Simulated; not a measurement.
# Li8Se16Ga7Bi, r2SCAN: a self-consistent calculation at fixed positions

Program: an electronic-structure code (development build), plane waves with its own PAW datasets. The cell is a crystal's, with a point defect. It was generated, and needn't be a real material.

## Input

Lengths are in Å, energies in eV and positions fractional. Keys for the starting density, mixing and convergence are left out.

```yaml
crystal:
  lattice:
    - [6.871314, 0.000241, 0.000214]
    - [0.000495, 8.28469, 6.575082]
    - [-8.6e-05, -8.28373, 6.573871]
  atoms:
    - { symbol: Li, position: [0.399997, 0.005226, 0.135899] }
    - { symbol: Li, position: [0.390089, 0.492412, 0.634217] }
    - { symbol: Li, position: [0.562904, 0.377666, 0.235726] }
    - { symbol: Li, position: [0.607043, 0.857112, 0.732279] }
    - { symbol: Li, position: [0.080987, 0.523031, 0.120726] }
    - { symbol: Li, position: [0.127827, 0.981339, 0.603332] }
    - { symbol: Li, position: [0.917636, 0.899515, 0.273854] }
    - { symbol: Li, position: [0.900623, 0.348136, 0.704217] }
    - { symbol: Se, position: [0.94438, 0.067701, 0.463795] }
    - { symbol: Se, position: [0.883023, 0.59606, 0.925178] }
    - { symbol: Se, position: [0.115411, 0.68194, 0.297229] }
    - { symbol: Se, position: [0.080076, 0.197331, 0.817272] }
    - { symbol: Se, position: [0.60241, 0.544707, 0.39782] }
    - { symbol: Se, position: [0.596169, 0.070706, 0.972518] }
    - { symbol: Se, position: [0.386292, 0.21788, 0.307953] }
    - { symbol: Se, position: [0.365206, 0.706281, 0.836269] }
    - { symbol: Se, position: [0.064225, 0.96836, 0.053081] }
    - { symbol: Se, position: [0.087382, 0.447558, 0.55784] }
    - { symbol: Se, position: [0.938193, 0.312491, 0.201334] }
    - { symbol: Se, position: [0.96212, 0.817912, 0.666954] }
    - { symbol: Se, position: [0.435308, 0.430068, 0.062777] }
    - { symbol: Se, position: [0.484366, 0.914804, 0.560211] }
    - { symbol: Se, position: [0.583098, 0.814006, 0.188142] }
    - { symbol: Se, position: [0.607734, 0.335127, 0.677196] }
    - { symbol: Ga, position: [0.055168, 0.250658, 0.385633] }
    - { symbol: Ga, position: [0.10716, 0.751326, 0.859116] }
    - { symbol: Ga, position: [0.919824, 0.607491, 0.490594] }
    - { symbol: Bi, position: [0.895479, 0.135574, 0.021907] }
    - { symbol: Ga, position: [0.387717, 0.736674, 0.364224] }
    - { symbol: Ga, position: [0.426421, 0.225676, 0.879209] }
    - { symbol: Ga, position: [0.528319, 0.098651, 0.498597] }
    - { symbol: Ga, position: [0.565088, 0.605941, 0.026854] }
kpoints:
  mp_grid: { grid: [3, 2, 2], shift: [0.5, 0.0, 0.0] }
magnetization:
  spin_polarized: false
scf:
  occupations: { method: fermi_dirac }
  lower_state_search: "off"
hamiltonian:
  pseudopotentials: { kind: paw }
  xc: r2scan
basis:
  ecutwfc: 500
```

## Result

- Free energy: -128249.9040 eV per cell, -4007.8095 eV per atom (its zero depends on the PAW datasets)
- Energy extrapolated to zero smearing: -128249.8070 eV per cell
- Valence electrons: 386
- k-points at the start of the run: 8
- Spin: not polarised

Electrons near each atom are the smooth valence density's integral over a sphere (radii in Å: Li 1.40, Se 1.40, Ga 1.40, Bi 1.40). The spheres may overlap, only waves up to 11 Å⁻¹ are summed, and the values aren't ionic charges.

| Atom | Electrons |
|---|---|
| Li 1 | 2.88 |
| Li 2 | 2.92 |
| Li 3 | 3.41 |
| Li 4 | 2.81 |
| Li 5 | 2.82 |
| Li 6 | 3.01 |
| Li 7 | 2.73 |
| Li 8 | 3.29 |
| Se 9 | 15.10 |
| Se 10 | 15.07 |
| Se 11 | 15.41 |
| Se 12 | 15.06 |
| Se 13 | 15.09 |
| Se 14 | 15.51 |
| Se 15 | 15.05 |
| Se 16 | 15.70 |
| Se 17 | 15.44 |
| Se 18 | 15.23 |
| Se 19 | 15.32 |
| Se 20 | 15.12 |
| Se 21 | 15.28 |
| Se 22 | 15.27 |
| Se 23 | 15.08 |
| Se 24 | 15.04 |
| Ga 25 | 12.17 |
| Ga 26 | 12.93 |
| Ga 27 | 12.00 |
| Bi 28 | 13.56 |
| Ga 29 | 12.34 |
| Ga 30 | 11.88 |
| Ga 31 | 11.81 |
| Ga 32 | 12.14 |

Long-wave Fourier components of the smooth valence density, as its integral over the cell times exp(-iG·r), in electrons:

| h k l | d, Å | Re | Im |
|---|---|---|---|
| 0 1 0 | 10.300 | -2.47 | -2.87 |
| 0 0 1 | 10.299 | 0.94 | -11.0 |
| 0 1 -1 | 8.284 | 9.90 | -9.14 |
| 1 0 0 | 6.871 | 4.33 | -5.42 |
| 0 1 1 | 6.574 | -0.15 | 5.79 |
| 1 1 0 | 5.716 | 11.1 | -3.83 |
| 1 0 1 | 5.716 | -9.35 | 12.6 |
| 1 -1 0 | 5.716 | -3.34 | 3.19 |
| 1 0 -1 | 5.716 | -10.7 | -6.88 |
| 1 1 -1 | 5.289 | 53.9 | 1.58 |
| 1 -1 1 | 5.289 | 51.9 | -12.4 |
| 0 2 0 | 5.150 | -34.0 | -33.4 |
| 0 0 2 | 5.149 | 37.7 | 25.0 |
| 0 2 -1 | 5.092 | -0.61 | -15.8 |

This state isn't known to be the ground state.
